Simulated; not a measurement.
# Ho4N4, PBE: a self-consistent calculation at fixed positions

Program: an electronic-structure code (development build), plane waves with its own PAW datasets. The cell is strained, with displaced atoms. It was generated, and needn't be a real material.

## Input

Lengths are in Å, energies in eV and positions fractional. Keys for the starting density, mixing and convergence are left out.

```yaml
crystal:
  lattice:
    - [-2.41756, 2.43428, 4.836576]
    - [2.412779, -2.417991, 4.826041]
    - [2.420899, 2.431865, 0.002877]
  atoms:
    - { symbol: Ho, position: [0.982057, 0.999045, 0.012664] }
    - { symbol: Ho, position: [0.003421, 0.519464, 0.547946] }
    - { symbol: Ho, position: [0.482334, 0.982706, 0.544335] }
    - { symbol: Ho, position: [0.508708, 0.523029, 0.99797] }
    - { symbol: "N", position: [0.25601, 0.263042, 0.000768] }
    - { symbol: "N", position: [0.237325, 0.77348, 0.506719] }
    - { symbol: "N", position: [0.752004, 0.229213, 0.465711] }
    - { symbol: "N", position: [0.766039, 0.754781, 0.971162] }
kpoints:
  mp_grid: { grid: [3, 3, 5], shift: [0.5, 0.0, 0.0] }
magnetization:
  spin_polarized: false
scf:
  occupations: { method: fermi_dirac }
  lower_state_search: "off"
hamiltonian:
  pseudopotentials: { kind: paw }
  xc: pbe
basis:
  ecutwfc: 420
```

## Result

- Free energy: -46813.6087 eV per cell, -5851.7011 eV per atom (its zero depends on the PAW datasets)
- Energy extrapolated to zero smearing: -46812.4872 eV per cell
- Valence electrons: 104
- k-points at the start of the run: 23
- Spin: not polarised

Electrons near each atom are the smooth valence density's integral over a sphere (radii in Å: Ho 1.40, N 1.02). The spheres may overlap, only waves up to 11 Å⁻¹ are summed, and the values aren't ionic charges.

| Atom | Electrons |
|---|---|
| Ho 1 | 19.24 |
| Ho 2 | 19.18 |
| Ho 3 | 19.20 |
| Ho 4 | 19.08 |
| N 5 | 4.74 |
| N 6 | 4.87 |
| N 7 | 4.75 |
| N 8 | 4.91 |

Long-wave Fourier components of the smooth valence density, as its integral over the cell times exp(-iG·r), in electrons:

| h k l | d, Å | Re | Im |
|---|---|---|---|
| 1 0 0 | 5.595 | 0.75 | 0.62 |
| 0 1 0 | 5.578 | 1.28 | 6.85 |
| 1 1 0 | 4.831 | 0.15 | -1.31 |
| 0 0 1 | 3.431 | 1.21 | 7.49 |
| 1 -1 0 | 3.423 | 0.06 | 0.95 |
| 1 0 1 | 2.931 | 0.64 | 3.12 |
| 0 1 -1 | 2.926 | 1.29 | 0.51 |
| 0 1 1 | 2.919 | -3.59 | -2.61 |
| 1 0 -1 | 2.919 | -1.04 | 4.81 |
| 2 1 0 | 2.918 | -1.06 | 12.9 |
| 1 2 0 | 2.911 | 2.66 | -1.65 |
| 1 1 1 | 2.800 | 37.2 | -8.70 |
| 2 0 0 | 2.797 | 37.9 | 4.23 |
| 1 1 -1 | 2.795 | 36.4 | 9.83 |

This state isn't known to be the ground state.
